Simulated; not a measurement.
# GeSiTb2Ta2, PBE: a self-consistent calculation at fixed positions

Program: an electronic-structure code (development build), plane waves with its own PAW datasets. The cell is a crystal's, with a point defect. It was generated, and needn't be a real material.

## Input

Lengths are in Å, energies in eV and positions fractional. Keys for the starting density, mixing and convergence are left out.

```yaml
crystal:
  lattice:
    - [4.199237, -0.063449, -0.065136]
    - [-0.063449, 4.060009, -0.021737]
    - [-0.12313, -0.04109, 8.034779]
  atoms:
    - { symbol: Ge, position: [0.240087, 0.251041, 0.245203] }
    - { symbol: Si, position: [0.75872, 0.753815, 0.756452] }
    - { symbol: Tb, position: [0.246618, 0.259192, 0.656646] }
    - { symbol: Tb, position: [0.746586, 0.758059, 0.351421] }
    - { symbol: Ta, position: [0.761357, 0.248241, 0.004962] }
    - { symbol: Ta, position: [0.244462, 0.751413, 0.004284] }
kpoints:
  mp_grid: { grid: [4, 5, 3], shift: [0.0, 0.5, 0.5] }
magnetization:
  spin_polarized: false
scf:
  occupations: { method: fermi_dirac }
  lower_state_search: "off"
hamiltonian:
  pseudopotentials: { kind: paw }
  xc: pbe
basis:
  ecutwfc: 420
```

## Result

- Free energy: -44675.5363 eV per cell, -7445.9227 eV per atom (its zero depends on the PAW datasets)
- Energy extrapolated to zero smearing: -44674.6789 eV per cell
- Valence electrons: 82
- k-points at the start of the run: 31
- Spin: not polarised

Electrons near each atom are the smooth valence density's integral over a sphere (radii in Å: Ge 1.40, Si 1.40, Tb 1.40, Ta 1.40). The spheres may overlap, only waves up to 11 Å⁻¹ are summed, and the values aren't ionic charges.

| Atom | Electrons |
|---|---|
| Ge 1 | 13.13 |
| Si 2 | 3.35 |
| Tb 3 | 16.84 |
| Tb 4 | 16.86 |
| Ta 5 | 11.10 |
| Ta 6 | 11.09 |

Long-wave Fourier components of the smooth valence density, as its integral over the cell times exp(-iG·r), in electrons:

| h k l | d, Å | Re | Im |
|---|---|---|---|
| 0 0 1 | 8.031 | 3.93 | -9.93 |
| 1 0 0 | 4.196 | 1.80 | -9.23 |
| 0 1 0 | 4.058 | 0.05 | -9.17 |
| 0 0 2 | 4.016 | -5.57 | -1.03 |
| 1 0 -1 | 3.768 | -8.54 | -0.71 |
| 1 0 1 | 3.673 | 10.3 | -0.95 |
| 0 1 -1 | 3.639 | -9.03 | 0.27 |
| 0 1 1 | 3.606 | 9.37 | -1.87 |
| 1 -1 0 | 2.963 | 21.0 | 2.62 |
| 1 0 -2 | 2.947 | 22.1 | 10.2 |
| 1 1 0 | 2.873 | -20.7 | 0.08 |
| 0 1 -2 | 2.871 | 21.9 | 8.41 |
| 1 0 2 | 2.857 | -21.5 | 8.99 |
| 0 1 2 | 2.839 | -21.2 | 10.7 |

This state isn't known to be the ground state.
